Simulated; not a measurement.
# Sr2Cu6As5, r2SCAN: a self-consistent calculation at fixed positions

Program: an electronic-structure code (development build), plane waves with its own PAW datasets. The cell is a known structure type with other elements put in, then strained and with its atoms displaced. It was generated, and needn't be a real material.

## Input

Lengths are in Å, energies in eV and positions fractional. Keys for the starting density, mixing and convergence are left out.

```yaml
crystal:
  lattice:
    - [-0.017562, 4.150375, 0.015509]
    - [4.111673, -0.017562, 0.136825]
    - [1.637369, 2.019968, -12.285182]
  atoms:
    - { symbol: Sr, position: [0.348043, 0.326105, 0.28077] }
    - { symbol: Sr, position: [0.676818, 0.641071, 0.717168] }
    - { symbol: Cu, position: [0.030695, 0.533936, 0.900881] }
    - { symbol: Cu, position: [0.537507, 0.019441, 0.873768] }
    - { symbol: Cu, position: [0.988398, 0.406288, 0.095604] }
    - { symbol: Cu, position: [0.460607, 0.917886, 0.113321] }
    - { symbol: Cu, position: [0.732587, 0.260076, 0.512583] }
    - { symbol: Cu, position: [0.25393, 0.788243, 0.500079] }
    - { symbol: As, position: [0.454607, 0.583378, 0.9917] }
    - { symbol: As, position: [0.095483, 0.058641, 0.782365] }
    - { symbol: As, position: [0.896548, 0.914008, 0.208414] }
    - { symbol: As, position: [0.21938, 0.203399, 0.604902] }
    - { symbol: As, position: [0.794283, 0.806389, 0.391581] }
kpoints:
  mp_grid: { grid: [5, 5, 2], shift: [0.0, 0.5, 0.0] }
magnetization:
  spin_polarized: false
scf:
  occupations: { method: methfessel_paxton, width: 0.2298 }
  lower_state_search: "off"
hamiltonian:
  pseudopotentials: { kind: paw }
  xc: r2scan
basis:
  ecutwfc: 500
```

## Result

- Free energy: -71222.7755 eV per cell, -5478.6750 eV per atom (its zero depends on the PAW datasets)
- Energy extrapolated to zero smearing: -71222.7750 eV per cell
- Valence electrons: 209
- k-points at the start of the run: 26
- Spin: not polarised

Electrons near each atom are the smooth valence density's integral over a sphere (radii in Å: Sr 1.40, Cu 1.40, As 1.40). The spheres may overlap, only waves up to 11 Å⁻¹ are summed, and the values aren't ionic charges.

| Atom | Electrons |
|---|---|
| Sr 1 | 8.20 |
| Sr 2 | 8.26 |
| Cu 3 | 18.86 |
| Cu 4 | 18.98 |
| Cu 5 | 18.83 |
| Cu 6 | 18.96 |
| Cu 7 | 18.76 |
| Cu 8 | 18.76 |
| As 9 | 14.75 |
| As 10 | 14.70 |
| As 11 | 14.64 |
| As 12 | 14.66 |
| As 13 | 14.47 |

Long-wave Fourier components of the smooth valence density, as its integral over the cell times exp(-iG·r), in electrons:

| h k l | d, Å | Re | Im |
|---|---|---|---|
| 0 0 1 | 12.341 | 15.2 | 3.61 |
| 0 0 2 | 6.170 | 30.3 | -2.40 |
| 0 0 3 | 4.114 | -47.6 | 2.05 |
| 1 0 0 | 4.098 | 5.38 | -4.82 |
| 0 1 0 | 4.093 | 15.4 | 6.90 |
| 1 0 1 | 4.087 | 8.82 | -5.38 |
| 0 1 1 | 4.006 | -0.49 | 6.92 |
| 0 1 -1 | 3.775 | -28.6 | 7.73 |
| 1 0 -1 | 3.717 | -17.5 | -3.36 |
| 1 0 2 | 3.694 | -26.6 | -6.79 |
| 0 1 2 | 3.579 | -42.7 | 2.58 |
| 0 1 -2 | 3.264 | -7.78 | 3.68 |
| 1 0 -2 | 3.189 | -1.43 | -4.17 |
| 1 0 3 | 3.164 | 2.42 | -5.28 |

This state isn't known to be the ground state.
